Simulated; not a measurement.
# ClLuO4Bi2, PBE0: a self-consistent calculation at fixed positions

Program: an electronic-structure code (development build), plane waves with its own PAW datasets. The cell is strained, with displaced atoms. It was generated, and needn't be a real material.

## Input

Lengths are in Å, energies in eV and positions fractional. Keys for the starting density, mixing and convergence are left out.

```yaml
crystal:
  lattice:
    - [3.939987, -0.026252, -0.045256]
    - [-0.026252, 3.759085, -0.125226]
    - [-0.104831, -0.290071, 9.2544]
  atoms:
    - { symbol: Cl, position: [0.961504, 0.05333, 0.484188] }
    - { symbol: Lu, position: [0.977639, 0.987527, 0.975883] }
    - { symbol: O, position: [0.480878, 0.982594, 0.84231] }
    - { symbol: O, position: [0.00147, 0.54941, 0.851268] }
    - { symbol: O, position: [0.473175, 0.978182, 0.16175] }
    - { symbol: O, position: [0.031035, 0.494391, 0.145482] }
    - { symbol: Bi, position: [0.490375, 0.491546, 0.709537] }
    - { symbol: Bi, position: [0.433107, 0.429545, 0.30344] }
kpoints:
  mp_grid: { grid: [3, 3, 1], shift: [0, 0, 0] }
magnetization:
  spin_polarized: false
scf:
  occupations: { method: fermi_dirac }
hamiltonian:
  pseudopotentials: { kind: paw }
  xc: pbe0
basis:
  ecutwfc: 420
```

## Result

The hybrid ran on the mesh above. Its free energy and density were then corrected to a 5×5×2 mesh, by adding the change that a PBE run showed between the two meshes.

- Free energy: -42877.1431 eV per cell, -5359.6429 eV per atom (its zero depends on the PAW datasets)
- Valence electrons: 86
- k-points at the start of the run: 5
- Spin: not polarised

Electrons near each atom are the smooth valence density's integral over a sphere (radii in Å: Cl 1.28, Lu 1.40, O 0.95, Bi 1.40). The spheres may overlap, only waves up to 11 Å⁻¹ are summed, and the values aren't ionic charges.

| Atom | Electrons |
|---|---|
| Cl 1 | 6.23 |
| Lu 2 | 23.02 |
| O 3 | 5.74 |
| O 4 | 5.77 |
| O 5 | 5.65 |
| O 6 | 5.65 |
| Bi 7 | 12.60 |
| Bi 8 | 12.71 |

Long-wave Fourier components of the smooth valence density, as its integral over the cell times exp(-iG·r), in electrons:

| h k l | d, Å | Re | Im |
|---|---|---|---|
| 0 0 1 | 9.238 | 22.4 | 3.05 |
| 0 0 2 | 4.619 | -0.65 | 8.62 |
| 1 0 0 | 3.939 | 5.28 | -3.27 |
| 0 1 0 | 3.753 | 5.49 | -1.95 |
| 1 0 -1 | 3.654 | 24.5 | -0.12 |
| 1 0 1 | 3.593 | 15.9 | 3.21 |
| 0 1 -1 | 3.558 | 23.7 | 4.23 |
| 0 1 1 | 3.401 | 14.0 | 7.06 |
| 0 0 3 | 3.079 | 6.57 | 5.07 |
| 1 0 -2 | 3.033 | 33.7 | 1.82 |
| 0 1 -2 | 3.010 | 30.4 | -3.33 |
| 1 0 2 | 2.963 | 32.8 | 11.6 |
| 0 1 2 | 2.825 | 29.0 | 7.40 |
| 1 -1 0 | 2.737 | 16.2 | 2.11 |

This state isn't known to be the ground state.
